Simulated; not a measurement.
# Ga2Sc3Ge8Na, a composed functional: a self-consistent calculation at fixed positions

Program: an electronic-structure code (development build), plane waves with its own PAW datasets. The cell is a known structure type with other elements put in, then strained and with its atoms displaced. It was generated, and needn't be a real material.

## Input

Lengths are in Å, energies in eV and positions fractional. Keys for the starting density, mixing and convergence are left out.

```yaml
crystal:
  lattice:
    - [3.619409, 6.192794, -0.001434]
    - [-3.569048, 6.163718, -0.029037]
    - [0.022108, -0.01409, 5.741312]
  atoms:
    - { symbol: Ga, position: [0.675781, 0.665195, 0.396724] }
    - { symbol: Ga, position: [0.329893, 0.336118, 0.599252] }
    - { symbol: Sc, position: [0.497487, 0.495172, 0.000221] }
    - { symbol: Sc, position: [0.002181, 0.49865, 0.003079] }
    - { symbol: Sc, position: [0.494004, 0.001115, 0.994207] }
    - { symbol: Ge, position: [0.663068, 0.673754, 0.774022] }
    - { symbol: Ge, position: [0.332064, 0.339402, 0.234747] }
    - { symbol: Ge, position: [0.355164, 0.824871, 0.228027] }
    - { symbol: Ge, position: [0.817883, 0.359261, 0.240993] }
    - { symbol: Ge, position: [0.82051, 0.826604, 0.244608] }
    - { symbol: Ge, position: [0.179208, 0.173465, 0.761489] }
    - { symbol: Ge, position: [0.173926, 0.646807, 0.763262] }
    - { symbol: Ge, position: [0.639963, 0.187252, 0.764491] }
    - { symbol: Na, position: [0.991099, 0.004991, 0.497179] }
kpoints:
  mp_grid: { grid: [3, 3, 3], shift: [0.5, 0.0, 0.0] }
magnetization:
  spin_polarized: false
scf:
  occupations: { method: fermi_dirac, width: 0.01 }
  lower_state_search: "off"
hamiltonian:
  pseudopotentials: { kind: paw }
  xc: { exchange: slater, correlation: pbe }
basis:
  ecutwfc: 420
```

## Result

- Free energy: -48430.8800 eV per cell, -3459.3486 eV per atom (its zero depends on the PAW datasets)
- Energy extrapolated to zero smearing: -48430.8776 eV per cell
- Valence electrons: 180
- k-points at the start of the run: 14
- Spin: not polarised

Electrons near each atom are the smooth valence density's integral over a sphere (radii in Å: Ga 1.40, Sc 1.40, Ge 1.40, Na 1.40). The spheres may overlap, only waves up to 11 Å⁻¹ are summed, and the values aren't ionic charges.

| Atom | Electrons |
|---|---|
| Ga 1 | 13.21 |
| Ga 2 | 13.24 |
| Sc 3 | 10.46 |
| Sc 4 | 10.36 |
| Sc 5 | 10.44 |
| Ge 6 | 13.31 |
| Ge 7 | 13.41 |
| Ge 8 | 13.09 |
| Ge 9 | 13.24 |
| Ge 10 | 13.21 |
| Ge 11 | 13.19 |
| Ge 12 | 13.19 |
| Ge 13 | 13.18 |
| Na 14 | 8.69 |

Long-wave Fourier components of the smooth valence density, as its integral over the cell times exp(-iG·r), in electrons:

| h k l | d, Å | Re | Im |
|---|---|---|---|
| 1 0 0 | 6.235 | -19.0 | -0.13 |
| 0 1 0 | 6.191 | -19.2 | -0.24 |
| 1 1 0 | 6.178 | -19.0 | 0.81 |
| 0 0 1 | 5.741 | 10.0 | -0.30 |
| 1 0 1 | 4.232 | 5.48 | -2.26 |
| 0 1 -1 | 4.229 | -21.5 | 0.02 |
| 1 1 -1 | 4.216 | 6.56 | -1.38 |
| 1 0 -1 | 4.215 | -24.4 | -0.82 |
| 1 1 1 | 4.195 | -20.4 | -1.45 |
| 0 1 1 | 4.191 | 6.40 | 1.71 |
| 1 -1 0 | 3.594 | 20.7 | -0.73 |
| 2 1 0 | 3.586 | 20.4 | 0.56 |
| 1 2 0 | 3.561 | 20.2 | -3.76 |
| 2 0 0 | 3.118 | -22.5 | 0.60 |

This state isn't known to be the ground state.
